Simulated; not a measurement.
# Cl12Ga4, PBE: a self-consistent calculation at fixed positions

Program: an electronic-structure code (development build), plane waves with its own PAW datasets. The cell is a slab in vacuum. It was generated, and needn't be a real material.

## Input

Lengths are in Å, energies in eV and positions fractional. Keys for the starting density, mixing and convergence are left out.

```yaml
crystal:
  lattice:
    - [11.308976, 0.0, 0.0]
    - [-3.947798, -9.067726, 0.0]
    - [0.0, 0.0, 21.08174991]
  atoms:
    - { symbol: Cl, position: [0.260536, 0.995464, 0.47769647] }
    - { symbol: Cl, position: [0.306918, 0.672393, 0.42757103] }
    - { symbol: Cl, position: [0.849319, 0.303055, 0.53198164] }
    - { symbol: Cl, position: [0.82364, 0.652904, 0.57477289] }
    - { symbol: Cl, position: [0.954692, 0.658475, 0.41659524] }
    - { symbol: Cl, position: [0.587614, 0.972249, 0.48345925] }
    - { symbol: Cl, position: [0.139551, 0.63579, 0.58626974] }
    - { symbol: Cl, position: [0.518746, 0.317311, 0.53285672] }
    - { symbol: Ga, position: [0.066669, 0.905599, 0.42413692] }
    - { symbol: Ga, position: [0.553543, 0.914366, 0.57886991] }
    - { symbol: Ga, position: [0.050473, 0.427122, 0.57727623] }
    - { symbol: Ga, position: [0.55742, 0.375114, 0.43883401] }
    - { symbol: Cl, position: [0.91306, 0.968005, 0.47000181] }
    - { symbol: Cl, position: [0.621968, 0.697344, 0.41373026] }
    - { symbol: Cl, position: [0.181826, 0.294896, 0.53504883] }
    - { symbol: Cl, position: [0.47198, 0.663601, 0.58266624] }
kpoints:
  mp_grid: { grid: [2, 2, 1], shift: [0.0, 0.5, 0.0] }
magnetization:
  spin_polarized: false
scf:
  occupations: { method: fermi_dirac }
hamiltonian:
  pseudopotentials: { kind: paw }
  xc: pbe
basis:
  ecutwfc: 420
```

## Result

- Free energy: -28090.5407 eV per cell, -1755.6588 eV per atom (its zero depends on the PAW datasets)
- Energy extrapolated to zero smearing: -28090.2051 eV per cell
- Valence electrons: 136
- k-points at the start of the run: 2
- Spin: not polarised

Electrons near each atom are the smooth valence density's integral over a sphere (radii in Å: Cl 1.28, Ga 1.40). The spheres may overlap, only waves up to 11 Å⁻¹ are summed, and the values aren't ionic charges.

| Atom | Electrons |
|---|---|
| Cl 1 | 6.11 |
| Cl 2 | 5.93 |
| Cl 3 | 6.12 |
| Cl 4 | 5.95 |
| Cl 5 | 6.11 |
| Cl 6 | 6.20 |
| Cl 7 | 6.38 |
| Cl 8 | 6.25 |
| Ga 9 | 11.84 |
| Ga 10 | 11.94 |
| Ga 11 | 12.27 |
| Ga 12 | 11.81 |
| Cl 13 | 6.10 |
| Cl 14 | 5.94 |
| Cl 15 | 6.07 |
| Cl 16 | 6.09 |

Long-wave Fourier components of the smooth valence density, as its integral over the cell times exp(-iG·r), in electrons:

| h k l | d, Å | Re | Im |
|---|---|---|---|
| 0 0 1 | 21.082 | -123 | 2.72 |
| 0 0 2 | 10.541 | 88.2 | -4.36 |
| 1 0 0 | 10.369 | -0.66 | -0.01 |
| 1 0 1 | 9.304 | 1.44 | -0.74 |
| 1 0 -1 | 9.304 | 0.58 | 0.53 |
| 0 1 0 | 9.068 | -6.75 | 16.8 |
| 1 -1 0 | 8.780 | -4.88 | -1.38 |
| 0 1 1 | 8.330 | 8.94 | -19.3 |
| 0 1 -1 | 8.330 | 0.21 | -5.57 |
| 1 -1 1 | 8.105 | -12.8 | -11.6 |
| 1 -1 -1 | 8.105 | 20.8 | 15.2 |
| 1 0 2 | 7.392 | -2.36 | 1.24 |
| 1 0 -2 | 7.392 | -1.56 | -0.38 |
| 0 0 3 | 7.027 | -42.5 | 4.26 |

This state isn't known to be the ground state.
